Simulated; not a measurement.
# Ba2LaNbO6, a composed functional: a self-consistent calculation at fixed positions

Program: an electronic-structure code (development build), plane waves with its own PAW datasets. The cell is strained, with displaced atoms. It was generated, and needn't be a real material.

## Input

Lengths are in Å, energies in eV and positions fractional. Keys for the starting density, mixing and convergence are left out.

```yaml
crystal:
  lattice:
    - [1.857339, 3.120977, 5.03775]
    - [1.774261, -3.085946, 5.04567]
    - [3.568489, 0.054315, -5.019238]
  atoms:
    - { symbol: Ba, position: [0.239716, 0.251507, 0.758733] }
    - { symbol: Ba, position: [0.75414, 0.736226, 0.217294] }
    - { symbol: La, position: [0.976029, 0.021346, 0.015258] }
    - { symbol: Nb, position: [0.487278, 0.537718, 0.50051] }
    - { symbol: O, position: [0.28373, 0.275257, 0.352738] }
    - { symbol: O, position: [0.723589, 0.71308, 0.645106] }
    - { symbol: O, position: [0.265562, 0.766075, 0.721151] }
    - { symbol: O, position: [0.226762, 0.711882, 0.270784] }
    - { symbol: O, position: [0.758601, 0.248563, 0.288817] }
    - { symbol: O, position: [0.747623, 0.277902, 0.723425] }
kpoints:
  mp_grid: { grid: [4, 4, 4], shift: [0.0, 0.5, 0.5] }
magnetization:
  spin_polarized: false
scf:
  occupations: { method: fermi_dirac, width: 0.0418 }
  lower_state_search: "off"
hamiltonian:
  pseudopotentials: { kind: paw }
  xc:
    exchange: { pbe: { weight: 1.0, kappa: 0.634, mu: 0.1759 } }
    correlation: pbesol
total_charge: -2
basis:
  ecutwfc: 420
```

## Result

- Free energy: -25946.4157 eV per cell, -2594.6416 eV per atom (its zero depends on the PAW datasets)
- Energy extrapolated to zero smearing: -25946.3970 eV per cell
- Valence electrons: 82
- k-points at the start of the run: 32
- Spin: not polarised

Electrons near each atom are the smooth valence density's integral over a sphere (radii in Å: Ba 1.40, La 1.40, Nb 1.40, O 0.95). The spheres may overlap, only waves up to 11 Å⁻¹ are summed, and the values aren't ionic charges.

| Atom | Electrons |
|---|---|
| Ba 1 | 7.47 |
| Ba 2 | 7.47 |
| La 3 | 8.59 |
| Nb 4 | 12.59 |
| O 5 | 5.65 |
| O 6 | 5.76 |
| O 7 | 5.73 |
| O 8 | 5.79 |
| O 9 | 5.73 |
| O 10 | 5.65 |

Long-wave Fourier components of the smooth valence density, as its integral over the cell times exp(-iG·r), in electrons:

| h k l | d, Å | Re | Im |
|---|---|---|---|
| 1 0 0 | 5.121 | -3.50 | 0.46 |
| 0 0 1 | 5.057 | -11.6 | -0.53 |
| 1 1 -1 | 5.034 | -8.83 | 2.15 |
| 0 1 0 | 5.024 | -6.73 | 1.03 |
| 0 1 -1 | 4.410 | 14.1 | -1.93 |
| 1 1 0 | 4.401 | 15.3 | -2.28 |
| 1 0 -1 | 4.333 | 14.0 | 3.83 |
| 1 0 1 | 3.143 | 12.4 | -0.30 |
| 2 1 -1 | 3.104 | 8.48 | 3.68 |
| 1 -1 0 | 3.103 | 8.91 | 2.54 |
| 1 2 -1 | 3.087 | 9.87 | -5.16 |
| 1 1 -2 | 3.079 | 7.61 | -0.89 |
| 0 1 1 | 3.071 | 11.7 | -0.91 |
| 1 -1 1 | 2.676 | -2.77 | -0.95 |

This state isn't known to be the ground state.
